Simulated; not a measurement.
# Zr2S2, a composed functional: a self-consistent calculation at fixed positions

Program: an electronic-structure code (development build), plane waves with its own PAW datasets. The cell is strained, with displaced atoms. It was generated, and needn't be a real material.

## Input

Lengths are in Å, energies in eV and positions fractional. Keys for the starting density, mixing and convergence are left out.

```yaml
crystal:
  lattice:
    - [3.575202, 0.051684, 0.085689]
    - [0.051684, 3.588597, 0.043457]
    - [0.152308, 0.077243, 6.172002]
  atoms:
    - { symbol: Zr, position: [0.921664, 0.50787, 0.219314] }
    - { symbol: Zr, position: [0.489286, 0.028382, 0.801206] }
    - { symbol: S, position: [0.979892, 0.479305, 0.707457] }
    - { symbol: S, position: [0.467642, 0.076138, 0.312455] }
kpoints:
  mp_grid: { grid: [3, 3, 2], shift: [0, 0, 0] }
magnetization:
  spin_polarized: false
scf:
  occupations: { method: fermi_dirac }
hamiltonian:
  pseudopotentials: { kind: paw }
  xc:
    exchange: pbe
    correlation: pbe
    exx: { coeff: 0.101, omega: 0.169 }
basis:
  ecutwfc: 420
```

## Result

The hybrid ran on the mesh above. Its free energy and density were then corrected to a 5×5×3 mesh, by adding the change that a PBE run showed between the two meshes.

- Free energy: -10178.9292 eV per cell, -2544.7323 eV per atom (its zero depends on the PAW datasets)
- Valence electrons: 36
- k-points at the start of the run: 10
- Spin: not polarised

Electrons near each atom are the smooth valence density's integral over a sphere (radii in Å: Zr 1.40, S 1.32). The spheres may overlap, only waves up to 11 Å⁻¹ are summed, and the values aren't ionic charges.

| Atom | Electrons |
|---|---|
| Zr 1 | 10.10 |
| Zr 2 | 10.03 |
| S 3 | 5.56 |
| S 4 | 5.60 |

Long-wave Fourier components of the smooth valence density, as its integral over the cell times exp(-iG·r), in electrons:

| h k l | d, Å | Re | Im |
|---|---|---|---|
| 0 0 1 | 6.165 | 1.88 | -0.13 |
| 0 1 0 | 3.587 | -0.48 | -3.00 |
| 1 0 0 | 3.571 | -0.79 | 2.65 |
| 1 0 1 | 3.157 | 1.84 | -5.35 |
| 0 1 1 | 3.132 | 1.00 | 7.13 |
| 0 0 2 | 3.083 | -14.8 | 1.90 |
| 0 1 -1 | 3.069 | 0.04 | -6.34 |
| 1 0 -1 | 3.027 | -2.91 | 6.31 |
| 1 1 0 | 2.567 | -12.7 | -1.47 |
| 1 -1 0 | 2.496 | -11.4 | -4.55 |
| 1 1 1 | 2.414 | -2.55 | -0.58 |
| 1 0 2 | 2.391 | 0.94 | -7.65 |
| 0 1 2 | 2.366 | 1.91 | 7.08 |
| 1 -1 1 | 2.328 | -3.04 | -1.01 |

This state isn't known to be the ground state.
